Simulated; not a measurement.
# O6Mg2Si2, PBE: a self-consistent calculation at fixed positions

Program: an electronic-structure code (development build), plane waves with its own PAW datasets. The cell is strained, with displaced atoms. It was generated, and needn't be a real material.

## Input

Lengths are in Å, energies in eV and positions fractional. Keys for the starting density, mixing and convergence are left out.

```yaml
crystal:
  lattice:
    - [2.350193, 4.020934, -0.071966]
    - [-2.364714, 4.029318, -0.067195]
    - [0.00033, -2.759378, 4.498204]
  atoms:
    - { symbol: O, position: [0.551559, 0.970493, 0.707326] }
    - { symbol: O, position: [0.224312, 0.590278, 0.761786] }
    - { symbol: O, position: [0.887811, 0.250138, 0.743513] }
    - { symbol: O, position: [0.466313, 0.00972, 0.279786] }
    - { symbol: O, position: [0.794714, 0.430859, 0.27089] }
    - { symbol: O, position: [0.03488, 0.763663, 0.279142] }
    - { symbol: Mg, position: [0.318173, 0.339566, 0.037481] }
    - { symbol: Mg, position: [0.59995, 0.650974, 0.870618] }
    - { symbol: Si, position: [0.189827, 0.192909, 0.489277] }
    - { symbol: Si, position: [0.817558, 0.883295, 0.54667] }
kpoints:
  mp_grid: { grid: [5, 5, 4], shift: [0.0, 0.0, 0.0] }
magnetization:
  spin_polarized: false
scf:
  occupations: { method: fermi_dirac }
  lower_state_search: "off"
hamiltonian:
  pseudopotentials: { kind: paw }
  xc: pbe
basis:
  ecutwfc: 420
```

## Result

- Free energy: -8531.3821 eV per cell, -853.1382 eV per atom (its zero depends on the PAW datasets)
- Energy extrapolated to zero smearing: -8531.3821 eV per cell
- Valence electrons: 64
- k-points at the start of the run: 51
- Spin: not polarised

Electrons near each atom are the smooth valence density's integral over a sphere (radii in Å: O 0.95, Mg 1.40, Si 1.40). The spheres may overlap, only waves up to 11 Å⁻¹ are summed, and the values aren't ionic charges.

| Atom | Electrons |
|---|---|
| O 1 | 6.11 |
| O 2 | 5.98 |
| O 3 | 6.00 |
| O 4 | 6.03 |
| O 5 | 5.83 |
| O 6 | 5.81 |
| Mg 7 | 9.98 |
| Mg 8 | 11.15 |
| Si 9 | 6.03 |
| Si 10 | 7.38 |

Long-wave Fourier components of the smooth valence density, as the integral over the cell of the density times exp(-iG·r), in electrons:

| h k l | d, Å | Re | Im |
|---|---|---|---|
| 0 0 1 | 4.450 | 5.77 | 4.33 |
| 1 1 -1 | 3.889 | -4.91 | -3.23 |
| 0 1 0 | 3.880 | -5.42 | 0.48 |
| 1 0 0 | 3.865 | -6.98 | 0.15 |
| 0 1 -1 | 3.502 | -8.06 | 0.30 |
| 1 0 -1 | 3.500 | -4.74 | 0.23 |
| 1 1 0 | 3.395 | -7.70 | -0.33 |
| 1 1 -2 | 2.613 | -11.5 | 2.29 |
| 0 1 1 | 2.562 | -10.5 | -4.12 |
| 1 0 1 | 2.555 | -8.00 | -8.41 |
| 1 -1 0 | 2.357 | -1.93 | 3.08 |
| 1 2 -1 | 2.335 | 6.64 | -0.08 |
| 2 1 -1 | 2.328 | 3.38 | 1.00 |
| 1 0 -2 | 2.251 | 1.98 | -4.80 |

This state isn't known to be the ground state.
